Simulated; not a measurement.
# Cs2Pr2Mn2Te6, a composed functional: a self-consistent calculation at fixed positions

Program: an electronic-structure code (development build), plane waves with its own PAW datasets. The cell is a known structure type with other elements put in, then strained and with its atoms displaced. It was generated, and needn't be a real material.

## Input

Lengths are in Å, energies in eV and positions fractional. Keys for the starting density, mixing and convergence are left out.

```yaml
crystal:
  lattice:
    - [4.317383, 0.005827, -0.015814]
    - [2.147926, -7.943597, -0.013207]
    - [0.041367, -0.007502, -11.306119]
  atoms:
    - { symbol: Cs, position: [0.248115, 0.504206, 0.24437] }
    - { symbol: Cs, position: [0.759062, 0.485023, 0.760453] }
    - { symbol: Pr, position: [0.490231, 0.010125, 0.499531] }
    - { symbol: Pr, position: [0.496422, 0.011663, 0.999519] }
    - { symbol: Mn, position: [0.961094, 0.070966, 0.260524] }
    - { symbol: Mn, position: [0.032602, 0.925718, 0.74191] }
    - { symbol: Te, position: [0.570047, 0.862538, 0.256295] }
    - { symbol: Te, position: [0.447779, 0.120614, 0.756949] }
    - { symbol: Te, position: [0.864612, 0.245954, 0.436927] }
    - { symbol: Te, position: [0.104591, 0.763127, 0.956507] }
    - { symbol: Te, position: [0.130586, 0.747928, 0.554772] }
    - { symbol: Te, position: [0.871169, 0.246891, 0.052676] }
kpoints:
  mp_grid: { grid: [4, 3, 2], shift: [0.0, 0.0, 0.5] }
magnetization:
  spin_polarized: false
scf:
  occupations: { method: fermi_dirac }
  lower_state_search: standard
hamiltonian:
  pseudopotentials: { kind: paw }
  xc: { exchange: r2scan, correlation: pbe }
basis:
  ecutwfc: 500
```

## Result

- Free energy: -75046.3041 eV per cell, -6253.8587 eV per atom (its zero depends on the PAW datasets)
- Energy extrapolated to zero smearing: -75045.9810 eV per cell
- Valence electrons: 170
- k-points at the start of the run: 12
- Spin: not polarised

Electrons near each atom are the smooth valence density's integral over a sphere (radii in Å: Cs 1.40, Pr 1.40, Mn 1.40, Te 1.40). The spheres may overlap, only waves up to 11 Å⁻¹ are summed, and the values aren't ionic charges.

| Atom | Electrons |
|---|---|
| Cs 1 | 6.72 |
| Cs 2 | 6.71 |
| Pr 3 | 10.47 |
| Pr 4 | 10.52 |
| Mn 5 | 14.34 |
| Mn 6 | 14.30 |
| Te 7 | 14.25 |
| Te 8 | 14.32 |
| Te 9 | 14.35 |
| Te 10 | 14.25 |
| Te 11 | 14.25 |
| Te 12 | 14.29 |

Long-wave Fourier components of the smooth valence density, as its integral over the cell times exp(-iG·r), in electrons:

| h k l | d, Å | Re | Im |
|---|---|---|---|
| 0 0 1 | 11.306 | -0.11 | -1.60 |
| 0 1 0 | 7.947 | 54.7 | -0.72 |
| 0 1 1 | 6.505 | -10.2 | 0.05 |
| 0 1 -1 | 6.497 | 8.56 | -2.02 |
| 0 0 2 | 5.653 | -3.96 | 2.93 |
| 0 1 2 | 4.609 | -6.41 | 2.02 |
| 0 1 -2 | 4.603 | -14.5 | -2.64 |
| 1 0 0 | 4.169 | 19.8 | 2.63 |
| 1 1 0 | 4.163 | 20.9 | 2.59 |
| 0 2 0 | 3.973 | -8.28 | -0.78 |
| 1 0 1 | 3.920 | 16.0 | 0.52 |
| 1 1 1 | 3.916 | -18.1 | -0.50 |
| 1 0 -1 | 3.903 | -15.1 | 1.61 |
| 1 1 -1 | 3.898 | 14.3 | 2.06 |

This state isn't known to be the ground state.
